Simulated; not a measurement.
# SiCo2S2, PBE with spin-orbit coupling: a self-consistent calculation at fixed positions

Program: an electronic-structure code (development build), plane waves with its own PAW datasets. The cell is a known structure type with other elements put in, at an estimated volume. It was generated, and needn't be a real material.

## Input

Lengths are in Å, energies in eV and positions fractional. Keys for the starting density, mixing and convergence are left out.

```yaml
crystal:
  lattice:
    - [0.0, 3.535137, 0.0]
    - [3.535137, 0.0, 0.0]
    - [1.767569, 1.767569, -6.261015]
  atoms:
    - { symbol: Si, position: [0.0, 0.0, 0.0] }
    - { symbol: Co, position: [0.75, 0.25, 0.5], spin: 3, spin_axis: [0.26219, 0.26219, -0.92872] }
    - { symbol: Co, position: [0.25, 0.75, 0.5], spin: 3, spin_axis: [0.26219, 0.26219, -0.92872] }
    - { symbol: S, position: [0.36, 0.36, 0.28] }
    - { symbol: S, position: [0.64, 0.64, 0.72] }
kpoints:
  mp_grid: { grid: [5, 5, 3], shift: [0.0, 0.0, 0.0] }
magnetization:
  noncollinear: true
  spin_orbit: true
scf:
  occupations: { method: fermi_dirac }
hamiltonian:
  pseudopotentials: { kind: paw_fr }
  xc: pbe
basis:
  ecutwfc: 420
```

## Result

- Free energy: -12692.0881 eV per cell, -2538.4176 eV per atom (its zero depends on the PAW datasets)
- Energy extrapolated to zero smearing: -12692.0014 eV per cell
- Valence electrons: 50
- k-points at the start of the run: 24
- Spin: spinor wavefunctions, with every site's spin moment under 0.01 μB

Electrons near each atom are the smooth valence density's integral over a sphere (radii in Å: Si 1.40, Co 1.39, S 1.32). The spheres may overlap, only waves up to 11 Å⁻¹ are summed, and the values aren't ionic charges.

| Atom | Electrons |
|---|---|
| Si 1 | 2.61 |
| Co 2 | 17.26 |
| Co 3 | 17.26 |
| S 4 | 5.54 |
| S 5 | 5.54 |

Long-wave Fourier components of the smooth valence density, as its integral over the cell times exp(-iG·r), in electrons:

| h k l | d, Å | Re | Im |
|---|---|---|---|
| 0 0 1 | 6.261 | -30.4 | 0.00 |
| 0 1 1 | 3.402 | -2.68 | 0.00 |
| 1 0 1 | 3.402 | -2.68 | 0.00 |
| 0 1 0 | 3.402 | -2.68 | 0.00 |
| 1 0 0 | 3.402 | -2.68 | 0.00 |
| 0 0 2 | 3.131 | 21.8 | 0.00 |
| 0 1 2 | 2.698 | 4.29 | 0.00 |
| 1 0 2 | 2.698 | 4.29 | 0.00 |
| 0 1 -1 | 2.698 | 4.29 | 0.00 |
| 1 0 -1 | 2.698 | 4.29 | 0.00 |
| 1 -1 0 | 2.500 | -18.8 | 0.00 |
| 1 1 1 | 2.500 | -18.8 | 0.00 |
| 1 1 2 | 2.321 | 21.3 | 0.00 |
| 1 -1 1 | 2.321 | 21.3 | 0.00 |

This state isn't known to be the ground state.
